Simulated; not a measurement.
# TiGaCo2, PBE with spin-orbit coupling: a self-consistent calculation at fixed positions

Program: an electronic-structure code (development build), plane waves with its own PAW datasets. The cell is strained, with displaced atoms. It was generated, and needn't be a real material.

## Input

Lengths are in Å, energies in eV and positions fractional. Keys for the starting density, mixing and convergence are left out.

```yaml
crystal:
  lattice:
    - [0.028387, 2.861513, 2.939033]
    - [2.896094, 0.011238, 2.956182]
    - [2.926851, 2.909418, -0.019519]
  atoms:
    - { symbol: Ti, position: [0.479253, 0.544481, 0.467928] }
    - { symbol: Ga, position: [0.074356, 0.991106, 0.897376] }
    - { symbol: Co, position: [0.214664, 0.257691, 0.206109] }
    - { symbol: Co, position: [0.726328, 0.823865, 0.71319] }
kpoints:
  mp_grid: { grid: [5, 5, 5], shift: [0.0, 0.0, 0.0] }
magnetization:
  noncollinear: true
  spin_orbit: true
scf:
  occupations: { method: cold, width: 0.1567 }
hamiltonian:
  pseudopotentials: { kind: paw_fr }
  xc: pbe
basis:
  ecutwfc: 420
```

## Result

- Free energy: -16536.7367 eV per cell, -4134.1842 eV per atom (its zero depends on the PAW datasets)
- Energy extrapolated to zero smearing: -16536.7334 eV per cell
- Valence electrons: 59
- k-points at the start of the run: 63
- Spin: spinor wavefunctions, with every site's spin moment under 0.01 μB

Electrons near each atom are the smooth valence density's integral over a sphere (radii in Å: Ti 1.40, Ga 1.40, Co 1.39). The spheres may overlap, only waves up to 11 Å⁻¹ are summed, and the values aren't ionic charges.

| Atom | Electrons |
|---|---|
| Ti 1 | 11.35 |
| Ga 2 | 12.68 |
| Co 3 | 17.02 |
| Co 4 | 17.08 |

Long-wave Fourier components of the smooth valence density, as the integral over the cell of the density times exp(-iG·r), in electrons:

| h k l | d, Å | Re | Im |
|---|---|---|---|
| 0 0 1 | 3.399 | 0.48 | 4.40 |
| 1 1 1 | 3.369 | -5.54 | 0.54 |
| 0 1 0 | 3.351 | 7.37 | 1.34 |
| 1 0 0 | 3.325 | 1.69 | -5.18 |
| 1 1 0 | 2.957 | -8.86 | -3.00 |
| 0 1 1 | 2.897 | -10.3 | 5.30 |
| 1 0 1 | 2.879 | -6.92 | -6.65 |
| 0 1 -1 | 2.076 | 27.2 | -15.7 |
| 1 0 -1 | 2.070 | 27.7 | -8.03 |
| 1 2 1 | 2.069 | 29.1 | -0.38 |
| 1 1 2 | 2.063 | 26.4 | 14.6 |
| 2 1 1 | 2.050 | 29.1 | 5.98 |
| 1 -1 0 | 2.022 | 27.6 | 6.55 |
| 1 1 -1 | 1.785 | 2.88 | -5.29 |

A later search on this cell and these settings reached a state 3.2 meV per atom lower, so the state above isn't the ground state.
